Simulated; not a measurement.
# Ir2Sb2Sm, r2SCAN: a self-consistent calculation at fixed positions

Program: an electronic-structure code (development build), plane waves with its own PAW datasets. The cell is a known structure type with other elements put in, then strained and with its atoms displaced. It was generated, and needn't be a real material.

## Input

Lengths are in Å, energies in eV and positions fractional. Keys for the starting density, mixing and convergence are left out.

```yaml
crystal:
  lattice:
    - [-0.001766, 4.376423, -0.024676]
    - [4.386045, -0.001766, 0.023254]
    - [2.163477, 2.217743, -5.377251]
  atoms:
    - { symbol: Ir, position: [0.741141, 0.248183, 0.505772] }
    - { symbol: Ir, position: [0.268593, 0.741247, 0.511367] }
    - { symbol: Sb, position: [0.393026, 0.397344, 0.246647] }
    - { symbol: Sb, position: [0.604773, 0.599962, 0.776107] }
    - { symbol: Sm, position: [0.977897, 0.011524, 0.00909] }
kpoints:
  mp_grid: { grid: [5, 5, 4], shift: [0.0, 0.5, 0.0] }
magnetization:
  spin_polarized: false
scf:
  occupations: { method: fermi_dirac }
  lower_state_search: standard
hamiltonian:
  pseudopotentials: { kind: paw }
  xc: r2scan
basis:
  ecutwfc: 500
```

## Result

- Free energy: -45150.5789 eV per cell, -9030.1158 eV per atom (its zero depends on the PAW datasets)
- Energy extrapolated to zero smearing: -45150.4763 eV per cell
- Valence electrons: 80
- k-points at the start of the run: 51
- Spin: not polarised

Electrons near each atom are the smooth valence density's integral over a sphere (radii in Å: Ir 1.40, Sb 1.40, Sm 1.40). The spheres may overlap, only waves up to 11 Å⁻¹ are summed, and the values aren't ionic charges.

| Atom | Electrons |
|---|---|
| Ir 1 | 16.11 |
| Ir 2 | 16.13 |
| Sb 3 | 13.57 |
| Sb 4 | 13.55 |
| Sm 5 | 13.70 |

Long-wave Fourier components of the smooth valence density, as its integral over the cell times exp(-iG·r), in electrons:

| h k l | d, Å | Re | Im |
|---|---|---|---|
| 0 0 1 | 5.376 | -13.5 | 0.65 |
| 0 1 0 | 4.076 | -7.11 | -0.97 |
| 1 0 1 | 4.069 | -1.33 | 1.66 |
| 0 1 1 | 4.046 | -3.45 | -0.52 |
| 1 0 0 | 4.037 | -8.42 | 1.49 |
| 1 -1 0 | 3.099 | 6.36 | 3.19 |
| 1 1 1 | 3.097 | 6.19 | 0.14 |
| 0 1 -1 | 2.790 | 17.3 | 0.62 |
| 1 0 2 | 2.788 | 16.6 | -0.97 |
| 0 1 2 | 2.761 | 19.2 | -3.00 |
| 1 0 -1 | 2.758 | 17.9 | 2.28 |
| 1 -1 1 | 2.703 | 27.3 | -1.04 |
| 0 0 2 | 2.688 | 9.44 | -0.50 |
| 1 1 2 | 2.684 | 23.9 | -2.04 |

This state isn't known to be the ground state.
